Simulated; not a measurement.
# HfS, PBE: a self-consistent calculation at fixed positions

Program: an electronic-structure code (development build), plane waves with its own PAW datasets. The cell is a known structure type with other elements put in, then strained and with its atoms displaced. It was generated, and needn't be a real material.

## Input

Lengths are in Å, energies in eV and positions fractional. Keys for the starting density, mixing and convergence are left out.

```yaml
crystal:
  lattice:
    - [0.007055, 2.671195, 2.627343]
    - [2.679036, -0.019489, 2.653887]
    - [2.657302, 2.676005, 0.002245]
  atoms:
    - { symbol: Hf, position: [0.005069, 0.008377, 0.012588] }
    - { symbol: S, position: [0.483844, 0.510805, 0.52197] }
kpoints:
  mp_grid: { grid: [6, 6, 6], shift: [0.0, 0.0, 0.0] }
magnetization:
  spin_polarized: false
scf:
  occupations: { method: fermi_dirac }
  lower_state_search: "off"
hamiltonian:
  pseudopotentials: { kind: paw }
  xc: pbe
basis:
  ecutwfc: 420
```

## Result

- Free energy: -16625.4785 eV per cell, -8312.7392 eV per atom (its zero depends on the PAW datasets)
- Energy extrapolated to zero smearing: -16625.4545 eV per cell
- Valence electrons: 32
- k-points at the start of the run: 112
- Spin: not polarised

Electrons near each atom are the smooth valence density's integral over a sphere (radii in Å: Hf 1.40, S 1.32). The spheres may overlap, only waves up to 11 Å⁻¹ are summed, and the values aren't ionic charges.

| Atom | Electrons |
|---|---|
| Hf 1 | 23.96 |
| S 2 | 5.59 |

Long-wave Fourier components of the smooth valence density, as its integral over the cell times exp(-iG·r), in electrons:

| h k l | d, Å | Re | Im |
|---|---|---|---|
| 0 1 0 | 3.100 | 14.9 | -0.74 |
| 1 1 1 | 3.070 | 14.7 | -2.60 |
| 0 0 1 | 3.067 | 14.9 | -1.00 |
| 1 0 0 | 3.059 | 14.9 | -0.86 |
| 1 0 1 | 2.683 | 18.0 | -1.85 |
| 0 1 1 | 2.664 | 17.8 | -2.51 |
| 1 1 0 | 2.639 | 17.8 | -1.27 |
| 1 -1 0 | 1.896 | 12.0 | 0.35 |
| 0 1 -1 | 1.890 | 11.9 | 0.34 |
| 1 1 2 | 1.886 | 11.5 | -2.86 |
| 1 2 1 | 1.885 | 11.6 | -2.52 |
| 2 1 1 | 1.873 | 11.6 | -2.17 |
| 1 0 -1 | 1.865 | 11.6 | 0.67 |
| 1 -1 1 | 1.623 | 8.91 | -0.52 |

This state isn't known to be the ground state.
